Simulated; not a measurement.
# O8Au2Bi2, a composed functional: a self-consistent calculation at fixed positions

Program: an electronic-structure code (development build), plane waves with its own PAW datasets. The cell is a known structure type with other elements put in, at an estimated volume. It was generated, and needn't be a real material.

## Input

Lengths are in Å, energies in eV and positions fractional. Keys for the starting density, mixing and convergence are left out.

```yaml
crystal:
  lattice:
    - [3.921911, 0.0, 0.0]
    - [1.960956, -7.61805, 0.0]
    - [0.0, 0.0, -5.653519]
  atoms:
    - { symbol: O, position: [0.188, 0.624, 0.515] }
    - { symbol: O, position: [0.812, 0.376, 0.015] }
    - { symbol: O, position: [0.812, 0.376, 0.485] }
    - { symbol: O, position: [0.188, 0.624, 0.985] }
    - { symbol: Au, position: [0.0839, 0.8322, 0.75] }
    - { symbol: Au, position: [0.9161, 0.1678, 0.25] }
    - { symbol: Bi, position: [0.312, 0.376, 0.75] }
    - { symbol: Bi, position: [0.688, 0.624, 0.25] }
    - { symbol: O, position: [0.591, 0.818, 0.75] }
    - { symbol: O, position: [0.409, 0.182, 0.25] }
    - { symbol: O, position: [0.0, 0.0, 0.0] }
    - { symbol: O, position: [0.0, 0.0, 0.5] }
kpoints:
  mp_grid: { grid: [5, 3, 3], shift: [0.0, 0.5, 0.5] }
magnetization:
  spin_polarized: false
scf:
  occupations: { method: fermi_dirac }
  lower_state_search: "off"
hamiltonian:
  pseudopotentials: { kind: paw }
  xc: { exchange: { pbe: 0.72, b88: 0.28 }, correlation: pbesol }
basis:
  ecutwfc: 420
```

## Result

- Free energy: -55738.7224 eV per cell, -4644.8935 eV per atom (its zero depends on the PAW datasets)
- Energy extrapolated to zero smearing: -55738.5509 eV per cell
- Valence electrons: 116
- k-points at the start of the run: 16
- Spin: not polarised

Electrons near each atom are the smooth valence density's integral over a sphere (radii in Å: O 0.95, Au 1.40, Bi 1.40). The spheres may overlap, only waves up to 11 Å⁻¹ are summed, and the values aren't ionic charges.

| Atom | Electrons |
|---|---|
| O 1 | 5.62 |
| O 2 | 5.62 |
| O 3 | 5.62 |
| O 4 | 5.62 |
| Au 5 | 18.54 |
| Au 6 | 18.54 |
| Bi 7 | 12.55 |
| Bi 8 | 12.55 |
| O 9 | 5.64 |
| O 10 | 5.64 |
| O 11 | 5.71 |
| O 12 | 5.71 |

Long-wave Fourier components of the smooth valence density, as its integral over the cell times exp(-iG·r), in electrons:

| h k l | d, Å | Re | Im |
|---|---|---|---|
| 0 1 0 | 7.618 | -1.64 | 0.00 |
| 0 1 1 | 4.540 | -21.7 | 0.00 |
| 0 1 -1 | 4.540 | 21.7 | 0.00 |
| 0 2 0 | 3.809 | -9.94 | 0.00 |
| 1 0 0 | 3.798 | 25.2 | 0.00 |
| 1 1 0 | 3.798 | 25.2 | 0.00 |
| 0 2 1 | 3.159 | -42.0 | 0.00 |
| 0 2 -1 | 3.159 | 42.0 | 0.00 |
| 1 0 1 | 3.153 | 23.8 | 0.00 |
| 1 0 -1 | 3.153 | -23.8 | 0.00 |
| 1 1 1 | 3.153 | -23.8 | 0.00 |
| 1 1 -1 | 3.153 | 23.8 | 0.00 |
| 1 2 0 | 3.104 | 8.27 | 0.00 |
| 1 -1 0 | 3.104 | 8.27 | 0.00 |

This state isn't known to be the ground state.
